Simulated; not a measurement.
# C6Zr6, a composed functional: a self-consistent calculation at fixed positions

Program: an electronic-structure code (development build), plane waves with its own PAW datasets. The cell is a slab in vacuum. It was generated, and needn't be a real material.

## Input

Lengths are in Å, energies in eV and positions fractional. Keys for the starting density, mixing and convergence are left out.

```yaml
crystal:
  lattice:
    - [3.348009, 0.0, 0.0]
    - [1.665616, 2.894416, 0.0]
    - [0.0, 0.0, 31.93035105]
  atoms:
    - { symbol: C, position: [0.084197, 0.067314, 0.2662044] }
    - { symbol: C, position: [0.412093, 0.425492, 0.34758492] }
    - { symbol: C, position: [0.743481, 0.765733, 0.43834984] }
    - { symbol: C, position: [0.065184, 0.085155, 0.52204876] }
    - { symbol: C, position: [0.409892, 0.417029, 0.60703026] }
    - { symbol: C, position: [0.73344, 0.772101, 0.69250138] }
    - { symbol: Zr, position: [0.752915, 0.730264, 0.30860517] }
    - { symbol: Zr, position: [0.081796, 0.073572, 0.39154098] }
    - { symbol: Zr, position: [0.419811, 0.432459, 0.47805341] }
    - { symbol: Zr, position: [0.740994, 0.758271, 0.56154563] }
    - { symbol: Zr, position: [0.075042, 0.104253, 0.64833549] }
    - { symbol: Zr, position: [0.421629, 0.420178, 0.7337956] }
kpoints:
  mp_grid: { grid: [6, 6, 1], shift: [0.0, 0.0, 0.0] }
magnetization:
  spin_polarized: false
scf:
  occupations: { method: methfessel_paxton, width: 0.0797 }
  lower_state_search: "off"
hamiltonian:
  pseudopotentials: { kind: paw }
  xc: { exchange: rpw86, correlation: pbe }
efield:
  axis: 3
  dipole_correction: true
basis:
  ecutwfc: 420
```

## Result

- Free energy: -26868.6118 eV per cell, -2239.0510 eV per atom (its zero depends on the PAW datasets)
- Energy extrapolated to zero smearing: -26868.6105 eV per cell
- Valence electrons: 96
- k-points at the start of the run: 20
- Spin: not polarised

Electrons near each atom are the smooth valence density's integral over a sphere (radii in Å: C 1.06, Zr 1.40). The spheres may overlap, only waves up to 11 Å⁻¹ are summed, and the values aren't ionic charges.

| Atom | Electrons |
|---|---|
| C 1 | 3.34 |
| C 2 | 3.87 |
| C 3 | 3.83 |
| C 4 | 3.89 |
| C 5 | 3.83 |
| C 6 | 3.83 |
| Zr 7 | 10.29 |
| Zr 8 | 10.15 |
| Zr 9 | 10.26 |
| Zr 10 | 10.24 |
| Zr 11 | 10.22 |
| Zr 12 | 10.04 |

Long-wave Fourier components of the smooth valence density, as its integral over the cell times exp(-iG·r), in electrons:

| h k l | d, Å | Re | Im |
|---|---|---|---|
| 0 0 1 | 31.930 | -59.5 | 3.68 |
| 0 0 2 | 15.965 | -2.08 | 0.43 |
| 0 0 3 | 10.643 | 19.1 | -3.68 |
| 0 0 4 | 7.983 | 2.36 | -1.15 |
| 0 0 5 | 6.386 | -12.0 | 4.74 |
| 0 0 6 | 5.322 | -0.35 | 0.40 |
| 0 0 7 | 4.561 | 6.38 | -4.69 |
| 0 0 8 | 3.991 | 1.43 | -0.57 |
| 0 0 9 | 3.548 | -4.35 | 5.80 |
| 0 0 10 | 3.193 | -2.82 | 1.51 |
| 0 0 11 | 2.903 | 6.03 | -14.9 |
| 1 0 0 | 2.902 | -0.38 | 0.74 |
| 1 1 0 | 2.895 | 1.05 | -0.61 |
| 0 1 0 | 2.894 | -0.45 | 0.61 |

This state isn't known to be the ground state.
